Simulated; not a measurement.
# Ti2S4Li2, PBE: a self-consistent calculation at fixed positions

Program: an electronic-structure code (development build), plane waves with its own PAW datasets. The cell is strained, with displaced atoms. It was generated, and needn't be a real material.

## Input

Lengths are in Å, energies in eV and positions fractional. Keys for the starting density, mixing and convergence are left out.

```yaml
crystal:
  lattice:
    - [5.312169, 3.066774, -0.000479]
    - [-1.770673, 3.066687, 0.000682]
    - [-0.001039, 0.00081, 6.334188]
  atoms:
    - { symbol: Ti, position: [0.040338, 0.016528, 0.96746] }
    - { symbol: Ti, position: [0.519615, 0.489984, 0.003518] }
    - { symbol: S, position: [0.19341, 0.571122, 0.247658] }
    - { symbol: S, position: [0.656443, 0.066106, 0.228694] }
    - { symbol: S, position: [0.34193, 0.124931, 0.758714] }
    - { symbol: S, position: [0.828813, 0.487837, 0.770345] }
    - { symbol: Li, position: [0.014656, 0.050201, 0.504025] }
    - { symbol: Li, position: [0.503177, 0.51063, 0.54118] }
kpoints:
  mp_grid: { grid: [3, 5, 3], shift: [0.5, 0.0, 0.5] }
magnetization:
  spin_polarized: false
scf:
  occupations: { method: cold, width: 0.2027 }
  lower_state_search: "off"
hamiltonian:
  pseudopotentials: { kind: paw }
  xc: pbe
basis:
  ecutwfc: 420
```

## Result

- Free energy: -9027.0828 eV per cell, -1128.3853 eV per atom (its zero depends on the PAW datasets)
- Energy extrapolated to zero smearing: -9027.0742 eV per cell
- Valence electrons: 54
- k-points at the start of the run: 23
- Spin: not polarised

Electrons near each atom are the smooth valence density's integral over a sphere (radii in Å: Ti 1.40, S 1.32, Li 1.40). The spheres may overlap, only waves up to 11 Å⁻¹ are summed, and the values aren't ionic charges.

| Atom | Electrons |
|---|---|
| Ti 1 | 10.85 |
| Ti 2 | 11.13 |
| S 3 | 5.33 |
| S 4 | 5.40 |
| S 5 | 5.55 |
| S 6 | 5.46 |
| Li 7 | 2.65 |
| Li 8 | 2.94 |

Long-wave Fourier components of the smooth valence density, as its integral over the cell times exp(-iG·r), in electrons:

| h k l | d, Å | Re | Im |
|---|---|---|---|
| 0 0 1 | 6.334 | 17.3 | 2.56 |
| 1 0 0 | 6.134 | -1.64 | -1.84 |
| 1 0 -1 | 4.407 | -0.46 | -2.30 |
| 1 0 1 | 4.406 | -0.80 | 1.75 |
| 0 1 0 | 3.541 | -1.11 | -4.51 |
| 0 0 2 | 3.167 | 6.45 | 1.80 |
| 0 1 1 | 3.091 | 2.33 | -0.64 |
| 0 1 -1 | 3.090 | -2.53 | -1.51 |
| 2 0 0 | 3.067 | 11.5 | -5.31 |
| 1 -1 0 | 3.067 | 13.0 | -3.71 |
| 1 1 0 | 3.067 | 13.8 | -1.53 |
| 1 0 -2 | 2.814 | -0.78 | -4.86 |
| 1 0 2 | 2.814 | 1.00 | 3.67 |
| 1 -1 -1 | 2.761 | 2.39 | -7.50 |

This state isn't known to be the ground state.
